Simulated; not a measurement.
# OAs2Eu4, PBE: a self-consistent calculation at fixed positions

Program: an electronic-structure code (development build), plane waves with its own PAW datasets. The cell matches entry 2106461 of the Crystallography Open Database, at 0.978 times its volume per atom.

## Input

Lengths are in Å, energies in eV and positions fractional. Keys for the starting density, mixing and convergence are left out.

```yaml
crystal:
  lattice:
    - [0.0, 4.757211, 0.0]
    - [4.757211, 0.0, 0.0]
    - [2.378605, 2.378605, -8.037198]
  atoms:
    - { symbol: O, position: [0.5, 0.5, 0.0] }
    - { symbol: As, position: [0.1356, 0.1356, 0.7288] }
    - { symbol: As, position: [0.8644, 0.8644, 0.2712] }
    - { symbol: Eu, position: [0.3261, 0.3261, 0.3478] }
    - { symbol: Eu, position: [0.6739, 0.6739, 0.6522] }
    - { symbol: Eu, position: [0.5, 0.0, 0.0] }
    - { symbol: Eu, position: [0.0, 0.5, 0.0] }
kpoints:
  mp_grid: { grid: [4, 4, 3], shift: [0.0, 0.0, 0.0] }
magnetization:
  spin_polarized: false
scf:
  occupations: { method: fermi_dirac }
  lower_state_search: "off"
hamiltonian:
  pseudopotentials: { kind: paw }
  xc: pbe
basis:
  ecutwfc: 420
```

## Result

- Free energy: -45327.8666 eV per cell, -6475.4095 eV per atom (its zero depends on the PAW datasets)
- Energy extrapolated to zero smearing: -45326.2218 eV per cell
- Valence electrons: 104
- k-points at the start of the run: 17
- Spin: not polarised

Electrons near each atom are the smooth valence density's integral over a sphere (radii in Å: O 0.95, As 1.40, Eu 1.40). The spheres may overlap, only waves up to 11 Å⁻¹ are summed, and the values aren't ionic charges.

| Atom | Electrons |
|---|---|
| O 1 | 5.65 |
| As 2 | 14.02 |
| As 3 | 14.02 |
| Eu 4 | 14.69 |
| Eu 5 | 14.69 |
| Eu 6 | 14.88 |
| Eu 7 | 14.88 |

Long-wave Fourier components of the smooth valence density, as its integral over the cell times exp(-iG·r), in electrons:

| h k l | d, Å | Re | Im |
|---|---|---|---|
| 0 0 1 | 8.037 | 15.1 | 0.00 |
| 0 1 0 | 4.562 | -0.61 | 0.00 |
| 0 1 1 | 4.562 | -0.61 | 0.00 |
| 1 0 0 | 4.562 | -0.61 | 0.00 |
| 1 0 1 | 4.562 | -0.61 | 0.00 |
| 0 0 2 | 4.019 | -1.85 | 0.00 |
| 0 1 2 | 3.557 | -1.77 | 0.00 |
| 0 1 -1 | 3.557 | -1.77 | 0.00 |
| 1 0 2 | 3.557 | -1.77 | 0.00 |
| 1 0 -1 | 3.557 | -1.77 | 0.00 |
| 1 1 1 | 3.364 | 26.5 | 0.00 |
| 1 -1 0 | 3.364 | 26.5 | 0.00 |
| 1 1 0 | 3.103 | -29.5 | 0.00 |
| 1 1 2 | 3.103 | -29.5 | 0.00 |

This state isn't known to be the ground state.
